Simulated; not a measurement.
# YbNi2, PBE: a self-consistent calculation at fixed positions

Program: an electronic-structure code (development build), plane waves with its own PAW datasets. The cell is a known structure type with other elements put in, at an estimated volume. It was generated, and needn't be a real material.

## Input

Lengths are in Å, energies in eV and positions fractional. Keys for the starting density, mixing and convergence are left out.

```yaml
crystal:
  lattice:
    - [1.892037, 3.277101, 0.0]
    - [-1.892037, 3.277101, 0.0]
    - [0.0, 0.0, 3.667699]
  atoms:
    - { symbol: Yb, position: [0.0, 0.0, 0.0], spin: 0.65, spin_axis: [0.28105, -0.83208, 0.47818] }
    - { symbol: Ni, position: [0.3333, 0.3334, 0.5], spin: 1.3, spin_axis: [0.32595, -0.60654, 0.72517] }
    - { symbol: Ni, position: [0.6666, 0.6667, 0.5], spin: 1.3, spin_axis: [0.6431, -0.7637, 0.05643] }
kpoints:
  mp_grid: { grid: [6, 6, 5], shift: [0.0, 0.0, 0.0] }
magnetization:
  noncollinear: true
  spin_orbit: false
scf:
  occupations: { method: fermi_dirac }
hamiltonian:
  pseudopotentials: { kind: paw }
  xc: pbe
basis:
  ecutwfc: 420
```

## Result

The moments were held by a constraint that the input above leaves out: spin_locking {"lock_directions": true}.

- Free energy: -25474.9098 eV per cell, -8491.6366 eV per atom (its zero depends on the PAW datasets)
- Energy extrapolated to zero smearing: -25474.8138 eV per cell
- Valence electrons: 60
- k-points at the start of the run: 108
- Spin: spinor wavefunctions
- Total spin moment of the cell: about (0.1, -0.2, 0.1) μB

Electrons near each atom are the smooth valence density's integral over a sphere (radii in Å: Yb 1.40, Ni 1.38). The spheres may overlap, only waves up to 11 Å⁻¹ are summed, and the values aren't ionic charges. The spin moments are the program's own, under a smooth weight round each atom that overlaps its neighbours', so an atom can show some of a neighbour's spin and they needn't add up to the total.

| Atom | Electrons | Spin moment (x, y, z), μB |
|---|---|---|
| Yb 1 | 22.12 | 0.07, -0.20, 0.11 |
| Ni 2 | 18.12 | 0.00, 0.00, 0.00 |
| Ni 3 | 18.12 | 0.00, 0.00, 0.00 |

Long-wave Fourier components of the smooth valence density, as the integral over the cell of the density times exp(-iG·r), in electrons:

| h k l | d, Å | Re | Im |
|---|---|---|---|
| 0 0 1 | 3.668 | -11.4 | 0.00 |
| 0 1 0 | 3.277 | 3.09 | 0.00 |
| 1 0 0 | 3.277 | 3.09 | 0.00 |
| 1 1 0 | 3.277 | 3.09 | 0.00 |
| 0 1 1 | 2.444 | 26.4 | 0.00 |
| 0 1 -1 | 2.444 | 26.4 | 0.00 |
| 1 0 1 | 2.444 | 26.4 | 0.00 |
| 1 0 -1 | 2.444 | 26.4 | 0.00 |
| 1 1 1 | 2.444 | 26.4 | 0.00 |
| 1 1 -1 | 2.444 | 26.4 | 0.00 |
| 1 -1 0 | 1.892 | 31.1 | 0.01 |
| 1 2 0 | 1.892 | 31.1 | -0.01 |
| 2 1 0 | 1.892 | 31.1 | 0.01 |
| 0 0 2 | 1.834 | 29.9 | 0.00 |
